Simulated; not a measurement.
# ZnP, HSE06: a self-consistent calculation at fixed positions

Program: an electronic-structure code (development build), plane waves with its own PAW datasets. The cell is a known structure type with other elements put in, at an estimated volume. It was generated, and needn't be a real material.

## Input

Lengths are in Å, energies in eV and positions fractional. Keys for the starting density, mixing and convergence are left out.

```yaml
crystal:
  lattice:
    - [0.0, 2.507492, 2.507492]
    - [2.507492, 0.0, 2.507492]
    - [2.507492, 2.507492, 0.0]
  atoms:
    - { symbol: Zn, position: [0.0, 0.0, 0.0] }
    - { symbol: P, position: [0.5, 0.5, 0.5] }
kpoints:
  mp_grid: { grid: [4, 4, 4], shift: [0, 0, 0] }
magnetization:
  spin_polarized: false
scf:
  occupations: { method: fermi_dirac }
hamiltonian:
  pseudopotentials: { kind: paw }
  xc: hse06
basis:
  ecutwfc: 420
```

## Result

The hybrid ran on the mesh above. Its free energy and density were then corrected to a 6×6×6 mesh, by adding the change that a PBE run showed between the two meshes.

- Free energy: -4074.6665 eV per cell, -2037.3332 eV per atom (its zero depends on the PAW datasets)
- Valence electrons: 17
- k-points at the start of the run: 8
- Spin: not polarised

Electrons near each atom are the smooth valence density's integral over a sphere (radii in Å: Zn 1.40, P 1.39). The spheres may overlap, only waves up to 11 Å⁻¹ are summed, and the values aren't ionic charges.

| Atom | Electrons |
|---|---|
| Zn 1 | 11.45 |
| P 2 | 4.49 |

Long-wave Fourier components of the smooth valence density, as its integral over the cell times exp(-iG·r), in electrons:

| h k l | d, Å | Re | Im |
|---|---|---|---|
| 0 0 1 | 2.895 | 6.65 | 0.00 |
| 0 1 0 | 2.895 | 6.65 | 0.00 |
| 1 0 0 | 2.895 | 6.65 | 0.00 |
| 1 1 1 | 2.895 | 6.65 | 0.00 |
| 0 1 1 | 2.507 | 8.58 | 0.00 |
| 1 0 1 | 2.507 | 8.58 | 0.00 |
| 1 1 0 | 2.507 | 8.58 | 0.00 |
| 0 1 -1 | 1.773 | 5.80 | 0.00 |
| 1 0 -1 | 1.773 | 5.80 | 0.00 |
| 1 1 2 | 1.773 | 5.80 | 0.00 |
| 1 2 1 | 1.773 | 5.80 | 0.00 |
| 1 -1 0 | 1.773 | 5.80 | 0.00 |
| 2 1 1 | 1.773 | 5.80 | 0.00 |
| 0 1 2 | 1.512 | 5.12 | 0.00 |

This state isn't known to be the ground state.
